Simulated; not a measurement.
# Fe2Se8Mo6, a composed functional: a self-consistent calculation at fixed positions

Program: an electronic-structure code (development build), plane waves with its own PAW datasets. The cell is a known structure type with other elements put in, at an estimated volume. It was generated, and needn't be a real material.

## Input

Lengths are in Å, energies in eV and positions fractional. Keys for the starting density, mixing and convergence are left out.

```yaml
crystal:
  lattice:
    - [6.872672, 0.0, 0.0]
    - [-0.158636, 6.832781, 0.0]
    - [-0.878755, -0.729526, 6.754594]
  atoms:
    - { symbol: Fe, position: [0.0951, 0.9997, 0.8431] }
    - { symbol: Fe, position: [0.9049, 0.0003, 0.1569] }
    - { symbol: Se, position: [0.1191, 0.733, 0.3634] }
    - { symbol: Se, position: [0.8809, 0.267, 0.6366] }
    - { symbol: Se, position: [0.2137, 0.2058, 0.1877] }
    - { symbol: Se, position: [0.7863, 0.7942, 0.8123] }
    - { symbol: Se, position: [0.3885, 0.143, 0.7227] }
    - { symbol: Se, position: [0.6115, 0.857, 0.2773] }
    - { symbol: Se, position: [0.728, 0.3609, 0.1381] }
    - { symbol: Se, position: [0.272, 0.6391, 0.8619] }
    - { symbol: Mo, position: [0.2241, 0.4155, 0.5373] }
    - { symbol: Mo, position: [0.7759, 0.5845, 0.4627] }
    - { symbol: Mo, position: [0.4019, 0.5429, 0.22] }
    - { symbol: Mo, position: [0.5981, 0.4571, 0.78] }
    - { symbol: Mo, position: [0.5491, 0.2225, 0.4087] }
    - { symbol: Mo, position: [0.4509, 0.7775, 0.5913] }
kpoints:
  mp_grid: { grid: [3, 3, 3], shift: [0.0, 0.0, 0.5] }
magnetization:
  spin_polarized: false
scf:
  occupations: { method: fermi_dirac }
  lower_state_search: "off"
hamiltonian:
  pseudopotentials: { kind: paw }
  xc: { exchange: r2scan, correlation: pbesol }
total_charge: 1
basis:
  ecutwfc: 500
```

## Result

- Free energy: -82717.5512 eV per cell, -5169.8469 eV per atom (its zero depends on the PAW datasets)
- Energy extrapolated to zero smearing: -82717.4021 eV per cell
- Valence electrons: 243
- k-points at the start of the run: 14
- Spin: not polarised

Electrons near each atom are the smooth valence density's integral over a sphere (radii in Å: Fe 1.40, Se 1.40, Mo 1.40). The spheres may overlap, only waves up to 11 Å⁻¹ are summed, and the values aren't ionic charges.

| Atom | Electrons |
|---|---|
| Fe 1 | 15.22 |
| Fe 2 | 15.22 |
| Se 3 | 15.19 |
| Se 4 | 15.19 |
| Se 5 | 15.21 |
| Se 6 | 15.21 |
| Se 7 | 15.31 |
| Se 8 | 15.31 |
| Se 9 | 15.22 |
| Se 10 | 15.22 |
| Mo 11 | 12.64 |
| Mo 12 | 12.64 |
| Mo 13 | 12.66 |
| Mo 14 | 12.66 |
| Mo 15 | 12.67 |
| Mo 16 | 12.67 |

Long-wave Fourier components of the smooth valence density, as its integral over the cell times exp(-iG·r), in electrons:

| h k l | d, Å | Re | Im |
|---|---|---|---|
| 1 0 0 | 6.811 | -13.4 | 0.00 |
| 0 1 0 | 6.793 | -6.72 | 0.00 |
| 0 0 1 | 6.755 | -17.5 | 0.00 |
| 1 0 -1 | 5.146 | 5.72 | 0.00 |
| 0 1 -1 | 5.070 | 19.6 | 0.00 |
| 1 -1 0 | 4.901 | 23.7 | 0.00 |
| 1 1 0 | 4.723 | 21.1 | 0.00 |
| 0 1 1 | 4.552 | 14.8 | 0.00 |
| 1 0 1 | 4.509 | 21.8 | 0.00 |
| 1 1 -1 | 4.213 | 10.4 | 0.00 |
| 1 -1 -1 | 4.000 | 15.4 | 0.00 |
| 1 -1 1 | 3.935 | 35.6 | 0.00 |
| 1 1 1 | 3.601 | 36.6 | 0.00 |
| 2 0 0 | 3.406 | -25.5 | 0.00 |

This state isn't known to be the ground state.
